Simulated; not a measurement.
# TlBiS2, r2SCANh: a self-consistent calculation at fixed positions

Program: an electronic-structure code (development build), plane waves with its own PAW datasets. The cell matches entry 2209681 of the Crystallography Open Database, at 1.016 times its volume per atom.

## Input

Lengths are in Å, energies in eV and positions fractional. Keys for the starting density, mixing and convergence are left out.

```yaml
crystal:
  lattice:
    - [2.062839, 3.572938, 0.0]
    - [-2.062839, 3.572938, 0.0]
    - [0.0, -2.381959, 7.329003]
  atoms:
    - { symbol: Tl, position: [0.5, 0.5, 0.5] }
    - { symbol: Bi, position: [0.0, 0.0, 0.0] }
    - { symbol: S, position: [0.2624, 0.2624, 0.7872] }
    - { symbol: S, position: [0.7376, 0.7376, 0.2128] }
kpoints:
  mp_grid: { grid: [3, 3, 2], shift: [0, 0, 0] }
magnetization:
  spin_polarized: false
scf:
  occupations: { method: fermi_dirac }
hamiltonian:
  pseudopotentials: { kind: paw }
  xc: r2scanh
basis:
  ecutwfc: 500
```

## Result

The hybrid ran on the mesh above. Its free energy and density were then corrected to a 5×5×3 mesh, by adding the change that an r2SCAN run showed between the two meshes.

- Free energy: -25680.8839 eV per cell, -6420.2210 eV per atom (its zero depends on the PAW datasets)
- Valence electrons: 40
- k-points at the start of the run: 8
- Spin: not polarised

Electrons near each atom are the smooth valence density's integral over a sphere (radii in Å: Tl 1.40, Bi 1.40, S 1.32). The spheres may overlap, only waves up to 11 Å⁻¹ are summed, and the values aren't ionic charges.

| Atom | Electrons |
|---|---|
| Tl 1 | 11.16 |
| Bi 2 | 12.58 |
| S 3 | 5.26 |
| S 4 | 5.26 |

Long-wave Fourier components of the smooth valence density, as its integral over the cell times exp(-iG·r), in electrons:

| h k l | d, Å | Re | Im |
|---|---|---|---|
| 0 0 1 | 7.329 | 4.10 | 0.00 |
| 0 0 2 | 3.664 | 11.4 | 0.00 |
| 0 1 0 | 3.527 | 0.48 | 0.00 |
| 1 0 0 | 3.527 | 0.48 | 0.00 |
| 1 1 -1 | 3.527 | 0.48 | 0.00 |
| 0 1 -1 | 3.398 | 10.3 | 0.00 |
| 1 0 -1 | 3.398 | 10.3 | 0.00 |
| 1 1 0 | 3.398 | 10.3 | 0.00 |
| 0 1 1 | 2.996 | 19.8 | 0.00 |
| 1 0 1 | 2.996 | 19.8 | 0.00 |
| 1 1 -2 | 2.996 | 19.8 | 0.00 |
| 0 1 -2 | 2.773 | -0.90 | 0.00 |
| 1 0 -2 | 2.773 | -0.90 | 0.00 |
| 1 1 1 | 2.773 | -0.90 | 0.00 |

This state isn't known to be the ground state.
